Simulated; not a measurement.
# CHfCa4S4, r2SCAN: a self-consistent calculation at fixed positions

Program: an electronic-structure code (development build), plane waves with its own PAW datasets. The cell is a stack of two films. It was generated, and needn't be a real material.

## Input

Lengths are in Å, energies in eV and positions fractional. Keys for the starting density, mixing and convergence are left out.

```yaml
crystal:
  lattice:
    - [3.643742, -0.026367, -0.03472]
    - [1.844706, -3.204912, -0.037058]
    - [-0.179235, 0.117417, 20.056889]
  atoms:
    - { symbol: C, position: [0.092934, 0.394993, 0.087719] }
    - { symbol: Hf, position: [0.469885, 0.638322, 0.026939] }
    - { symbol: Ca, position: [0.102382, 0.200426, 0.292966] }
    - { symbol: Ca, position: [0.457052, 0.49119, 0.492991] }
    - { symbol: Ca, position: [0.764399, 0.888436, 0.715468] }
    - { symbol: Ca, position: [0.073799, 0.231685, 0.927317] }
    - { symbol: S, position: [0.408855, 0.511111, 0.173117] }
    - { symbol: S, position: [0.720743, 0.931682, 0.384929] }
    - { symbol: S, position: [0.097044, 0.246355, 0.60599] }
    - { symbol: S, position: [0.471624, 0.515096, 0.831056] }
kpoints:
  mp_grid: { grid: [6, 6, 1], shift: [0.0, 0.0, 0.0] }
magnetization:
  spin_polarized: false
scf:
  occupations: { method: fermi_dirac }
  lower_state_search: "off"
hamiltonian:
  pseudopotentials: { kind: paw }
  xc: r2scan
basis:
  ecutwfc: 500
```

## Result

- Free energy: -26901.5686 eV per cell, -2690.1569 eV per atom (its zero depends on the PAW datasets)
- Energy extrapolated to zero smearing: -26901.5068 eV per cell
- Valence electrons: 94
- k-points at the start of the run: 20
- Spin: not polarised

Electrons near each atom are the smooth valence density's integral over a sphere (radii in Å: C 1.06, Hf 1.40, Ca 1.40, S 1.32). The spheres may overlap, only waves up to 11 Å⁻¹ are summed, and the values aren't ionic charges.

| Atom | Electrons |
|---|---|
| C 1 | 3.40 |
| Hf 2 | 23.93 |
| Ca 3 | 8.41 |
| Ca 4 | 8.35 |
| Ca 5 | 8.32 |
| Ca 6 | 8.66 |
| S 7 | 5.10 |
| S 8 | 5.39 |
| S 9 | 5.26 |
| S 10 | 5.30 |

Long-wave Fourier components of the smooth valence density, as its integral over the cell times exp(-iG·r), in electrons:

| h k l | d, Å | Re | Im |
|---|---|---|---|
| 0 0 1 | 20.053 | 19.6 | -2.70 |
| 0 0 2 | 10.027 | 19.6 | -2.38 |
| 0 0 3 | 6.684 | 19.6 | -7.76 |
| 0 0 4 | 5.013 | 16.7 | -9.56 |
| 0 0 5 | 4.011 | -0.34 | -10.2 |
| 0 0 6 | 3.342 | 9.12 | -12.3 |
| 0 1 0 | 3.191 | -15.3 | 2.99 |
| 1 1 0 | 3.183 | 11.9 | -14.1 |
| 0 1 -1 | 3.158 | -10.2 | 5.37 |
| 1 1 -1 | 3.155 | 16.0 | -13.5 |
| 0 1 1 | 3.146 | -15.1 | 13.8 |
| 1 0 0 | 3.145 | -14.0 | -7.19 |
| 1 1 1 | 3.134 | 5.13 | -19.8 |
| 1 0 -1 | 3.111 | -3.29 | -8.93 |

This state isn't known to be the ground state.
